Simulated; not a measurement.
# Sr4B8Ir8, r2SCAN: a self-consistent calculation at fixed positions

Program: an electronic-structure code (development build), plane waves with its own PAW datasets. The cell is disordered. It was generated, and needn't be a real material.

## Input

Lengths are in Å, energies in eV and positions fractional. Keys for the starting density, mixing and convergence are left out.

```yaml
crystal:
  lattice:
    - [5.741043, -0.137423, -1.025555]
    - [0.639924, 7.431179, -0.823111]
    - [0.388938, -0.239492, 7.629679]
  atoms:
    - { symbol: Sr, position: [0.817792, 0.118425, 0.219724] }
    - { symbol: Sr, position: [0.944724, 0.408346, 0.666521] }
    - { symbol: Sr, position: [0.435659, 0.250482, 0.860526] }
    - { symbol: Sr, position: [0.085918, 0.726656, 0.277424] }
    - { symbol: B, position: [0.580151, 0.045008, 0.588312] }
    - { symbol: B, position: [0.059353, 0.886571, 0.995631] }
    - { symbol: B, position: [0.101847, 0.631046, 0.935575] }
    - { symbol: B, position: [0.510515, 0.73555, 0.591547] }
    - { symbol: B, position: [0.266427, 0.507677, 0.499873] }
    - { symbol: B, position: [0.513193, 0.514408, 0.692491] }
    - { symbol: B, position: [0.297765, 0.796256, 0.846582] }
    - { symbol: B, position: [0.280274, 0.175987, 0.445764] }
    - { symbol: Ir, position: [0.887143, 0.068611, 0.80171] }
    - { symbol: Ir, position: [0.741381, 0.749277, 0.853705] }
    - { symbol: Ir, position: [0.313995, 0.075858, 0.155502] }
    - { symbol: Ir, position: [0.563665, 0.843579, 0.338168] }
    - { symbol: Ir, position: [0.71072, 0.504508, 0.328935] }
    - { symbol: Ir, position: [0.222935, 0.957, 0.611315] }
    - { symbol: Ir, position: [0.033485, 0.379634, 0.050414] }
    - { symbol: Ir, position: [0.476572, 0.618076, 0.049221] }
kpoints:
  mp_grid: { grid: [3, 3, 3], shift: [0.5, 0.0, 0.5] }
magnetization:
  spin_polarized: false
scf:
  occupations: { method: gaussian, width: 0.0553 }
  lower_state_search: "off"
hamiltonian:
  pseudopotentials: { kind: paw }
  xc: r2scan
basis:
  ecutwfc: 500
```

## Result

- Free energy: -111049.7885 eV per cell, -5552.4894 eV per atom (its zero depends on the PAW datasets)
- Energy extrapolated to zero smearing: -111049.7786 eV per cell
- Valence electrons: 200
- k-points at the start of the run: 14
- Spin: not polarised

Electrons near each atom are the smooth valence density's integral over a sphere (radii in Å: Sr 1.40, B 1.15, Ir 1.40). The spheres may overlap, only waves up to 11 Å⁻¹ are summed, and the values aren't ionic charges.

| Atom | Electrons |
|---|---|
| Sr 1 | 8.25 |
| Sr 2 | 8.31 |
| Sr 3 | 8.31 |
| Sr 4 | 8.34 |
| B 5 | 2.62 |
| B 6 | 2.96 |
| B 7 | 2.91 |
| B 8 | 2.72 |
| B 9 | 2.36 |
| B 10 | 2.64 |
| B 11 | 2.64 |
| B 12 | 2.43 |
| Ir 13 | 16.04 |
| Ir 14 | 16.04 |
| Ir 15 | 16.02 |
| Ir 16 | 16.12 |
| Ir 17 | 15.89 |
| Ir 18 | 16.11 |
| Ir 19 | 15.88 |
| Ir 20 | 16.05 |

Long-wave Fourier components of the smooth valence density, as its integral over the cell times exp(-iG·r), in electrons:

| h k l | d, Å | Re | Im |
|---|---|---|---|
| 0 0 1 | 7.522 | 22.6 | -7.48 |
| 0 1 0 | 7.419 | 10.0 | 14.7 |
| 1 0 0 | 5.776 | -4.09 | 5.71 |
| 0 1 -1 | 5.655 | -15.5 | -18.5 |
| 0 1 1 | 4.974 | -6.89 | 4.85 |
| 1 0 -1 | 4.860 | 9.38 | -17.5 |
| 1 1 0 | 4.706 | -9.37 | -41.0 |
| 1 -1 0 | 4.423 | 9.06 | 5.23 |
| 1 1 -1 | 4.346 | 10.8 | -1.39 |
| 1 0 1 | 4.346 | 3.03 | 15.7 |
| 1 -1 -1 | 3.833 | 17.5 | 4.92 |
| 1 -1 1 | 3.792 | 8.08 | 29.4 |
| 0 0 2 | 3.761 | -16.9 | 2.83 |
| 0 2 0 | 3.709 | 14.4 | -6.56 |

This state isn't known to be the ground state.
